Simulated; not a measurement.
# SiCu3, a composed functional: a self-consistent calculation at fixed positions

Program: an electronic-structure code (development build), plane waves with its own PAW datasets. The cell is a known structure type with other elements put in, at an estimated volume. It was generated, and needn't be a real material.

## Input

Lengths are in Å, energies in eV and positions fractional. Keys for the starting density, mixing and convergence are left out.

```yaml
crystal:
  lattice:
    - [0.0, 2.8729716, 2.8729716]
    - [2.8729716, 0.0, 2.8729716]
    - [2.8729716, 2.8729716, 0.0]
  atoms:
    - { symbol: Si, position: [0.0, 0.0, 0.0] }
    - { symbol: Cu, position: [0.5, 0.5, 0.5] }
    - { symbol: Cu, position: [0.25, 0.25, 0.25] }
    - { symbol: Cu, position: [0.75, 0.75, 0.75] }
kpoints:
  mp_grid: { grid: [5, 5, 5], shift: [0.0, 0.0, 0.0] }
magnetization:
  spin_polarized: false
scf:
  occupations: { method: fermi_dirac, width: 0.1467 }
  lower_state_search: "off"
hamiltonian:
  pseudopotentials: { kind: paw }
  xc: { exchange: r2scan, correlation: pbesol }
basis:
  ecutwfc: 500
```

## Result

- Free energy: -20549.0069 eV per cell, -5137.2517 eV per atom (its zero depends on the PAW datasets)
- Energy extrapolated to zero smearing: -20548.9794 eV per cell
- Valence electrons: 61
- k-points at the start of the run: 10
- Spin: not polarised

Electrons near each atom are the smooth valence density's integral over a sphere (radii in Å: Si 1.40, Cu 1.40). The spheres may overlap, only waves up to 11 Å⁻¹ are summed, and the values aren't ionic charges.

| Atom | Electrons |
|---|---|
| Si 1 | 3.41 |
| Cu 2 | 18.75 |
| Cu 3 | 18.80 |
| Cu 4 | 18.80 |

Long-wave Fourier components of the smooth valence density, as the integral over the cell of the density times exp(-iG·r), in electrons:

| h k l | d, Å | Re | Im |
|---|---|---|---|
| 0 0 1 | 3.317 | -13.9 | 0.00 |
| 0 1 0 | 3.317 | -13.9 | 0.00 |
| 1 0 0 | 3.317 | -13.9 | 0.00 |
| 1 1 1 | 3.317 | -13.9 | 0.00 |
| 0 1 1 | 2.873 | -13.4 | 0.00 |
| 1 0 1 | 2.873 | -13.4 | 0.00 |
| 1 1 0 | 2.873 | -13.4 | 0.00 |
| 0 1 -1 | 2.031 | 34.6 | 0.00 |
| 1 0 -1 | 2.031 | 34.6 | 0.00 |
| 1 1 2 | 2.031 | 34.6 | 0.00 |
| 1 2 1 | 2.031 | 34.6 | 0.00 |
| 1 -1 0 | 2.031 | 34.6 | 0.00 |
| 2 1 1 | 2.031 | 34.6 | 0.00 |
| 0 1 2 | 1.732 | -10.3 | 0.00 |

This state isn't known to be the ground state.
